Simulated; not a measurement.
# TlS2, HSE06: a self-consistent calculation at fixed positions

Program: an electronic-structure code (development build), plane waves with its own PAW datasets. The cell is a crystal's, with a point defect. It was generated, and needn't be a real material.

## Input

Lengths are in Å, energies in eV and positions fractional. Keys for the starting density, mixing and convergence are left out.

```yaml
crystal:
  lattice:
    - [1.835329, 3.087301, -0.015235]
    - [-1.94726, 3.151924, -0.020349]
    - [0.009554, -0.038383, 6.827552]
  atoms:
    - { symbol: Tl, position: [0.991435, 0.995161, 0.494365] }
    - { symbol: S, position: [0.345343, 0.336946, 0.255296] }
    - { symbol: S, position: [0.671589, 0.689827, 0.756002] }
kpoints:
  mp_grid: { grid: [4, 3, 2], shift: [0, 0, 0] }
magnetization:
  spin_polarized: false
scf:
  occupations: { method: fermi_dirac, width: 0.0143 }
hamiltonian:
  pseudopotentials: { kind: paw }
  xc: hse06
basis:
  ecutwfc: 420
```

## Result

The hybrid ran on the mesh above. Its free energy and density were then corrected to a 6×6×3 mesh, by adding the change that a PBE run showed between the two meshes.

- Free energy: -13251.1795 eV per cell, -4417.0598 eV per atom (its zero depends on the PAW datasets)
- Valence electrons: 25
- k-points at the start of the run: 14
- Spin: not polarised

Electrons near each atom are the smooth valence density's integral over a sphere (radii in Å: Tl 1.40, S 1.32). The spheres may overlap, only waves up to 11 Å⁻¹ are summed, and the values aren't ionic charges.

| Atom | Electrons |
|---|---|
| Tl 1 | 11.21 |
| S 2 | 5.10 |
| S 3 | 5.02 |

Long-wave Fourier components of the smooth valence density, as its integral over the cell times exp(-iG·r), in electrons:

| h k l | d, Å | Re | Im |
|---|---|---|---|
| 0 0 1 | 6.827 | -11.1 | -0.40 |
| 0 0 2 | 3.414 | 1.61 | 0.99 |
| 0 1 0 | 3.284 | 4.90 | 0.43 |
| 1 0 0 | 3.184 | 4.32 | 0.54 |
| 1 1 0 | 3.118 | 4.20 | 1.03 |
| 0 1 -1 | 2.969 | -2.31 | -0.20 |
| 0 1 1 | 2.950 | -11.1 | 0.09 |
| 1 0 -1 | 2.890 | -2.45 | -0.20 |
| 1 0 1 | 2.882 | -10.6 | -0.21 |
| 1 1 -1 | 2.848 | -10.4 | 0.08 |
| 1 1 1 | 2.824 | -2.52 | -1.45 |
| 0 1 -2 | 2.376 | 6.33 | -0.21 |
| 0 1 2 | 2.357 | 6.41 | 0.34 |
| 1 0 -2 | 2.333 | 6.38 | -0.05 |

This state isn't known to be the ground state.
